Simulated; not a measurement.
# EuGe2Co2, r2SCAN: a self-consistent calculation at fixed positions

Program: an electronic-structure code (development build), plane waves with its own PAW datasets. The cell is a known structure type with other elements put in, at an estimated volume. It was generated, and needn't be a real material.

## Input

Lengths are in Å, energies in eV and positions fractional. Keys for the starting density, mixing and convergence are left out.

```yaml
crystal:
  lattice:
    - [0.0, 4.0957977, 0.0]
    - [4.0957977, 0.0, 0.0]
    - [2.04789885, 2.04789885, -5.1375861]
  atoms:
    - { symbol: Eu, position: [0.0, 0.0, 0.0] }
    - { symbol: Ge, position: [0.38, 0.38, 0.24] }
    - { symbol: Ge, position: [0.62, 0.62, 0.76] }
    - { symbol: Co, position: [0.75, 0.25, 0.5] }
    - { symbol: Co, position: [0.25, 0.75, 0.5] }
kpoints:
  mp_grid: { grid: [5, 5, 4], shift: [0.5, 0.5, 0.5] }
magnetization:
  spin_polarized: false
scf:
  occupations: { method: cold, width: 0.0314 }
hamiltonian:
  pseudopotentials: { kind: paw }
  xc: r2scan
basis:
  ecutwfc: 500
```

## Result

- Free energy: -27643.6516 eV per cell, -5528.7303 eV per atom (its zero depends on the PAW datasets)
- Energy extrapolated to zero smearing: -27643.6517 eV per cell
- Valence electrons: 79
- k-points at the start of the run: 50 (the crystal's symmetry wasn't imposed)
- Spin: not polarised

Electrons near each atom are the smooth valence density's integral over a sphere (radii in Å: Eu 1.40, Ge 1.40, Co 1.39). The spheres may overlap, only waves up to 11 Å⁻¹ are summed, and the values aren't ionic charges.

| Atom | Electrons |
|---|---|
| Eu 1 | 14.74 |
| Ge 2 | 13.27 |
| Ge 3 | 13.27 |
| Co 4 | 16.70 |
| Co 5 | 16.70 |

Long-wave Fourier components of the smooth valence density, as its integral over the cell times exp(-iG·r), in electrons:

| h k l | d, Å | Re | Im |
|---|---|---|---|
| 0 0 1 | 5.138 | -15.5 | 0.00 |
| 0 1 0 | 3.805 | -4.41 | 0.00 |
| 0 1 1 | 3.805 | -4.41 | 0.00 |
| 1 0 0 | 3.805 | -4.41 | 0.00 |
| 1 0 1 | 3.805 | -4.41 | 0.00 |
| 1 1 1 | 2.896 | 3.39 | 0.00 |
| 1 -1 0 | 2.896 | 3.39 | 0.00 |
| 0 1 2 | 2.627 | 19.8 | 0.00 |
| 0 1 -1 | 2.627 | 19.8 | 0.00 |
| 1 0 2 | 2.627 | 19.8 | 0.00 |
| 1 0 -1 | 2.627 | 19.8 | 0.00 |
| 0 0 2 | 2.569 | 13.6 | 0.00 |
| 1 1 0 | 2.523 | 31.9 | 0.00 |
| 1 1 2 | 2.523 | 31.9 | 0.00 |

This state isn't known to be the ground state.
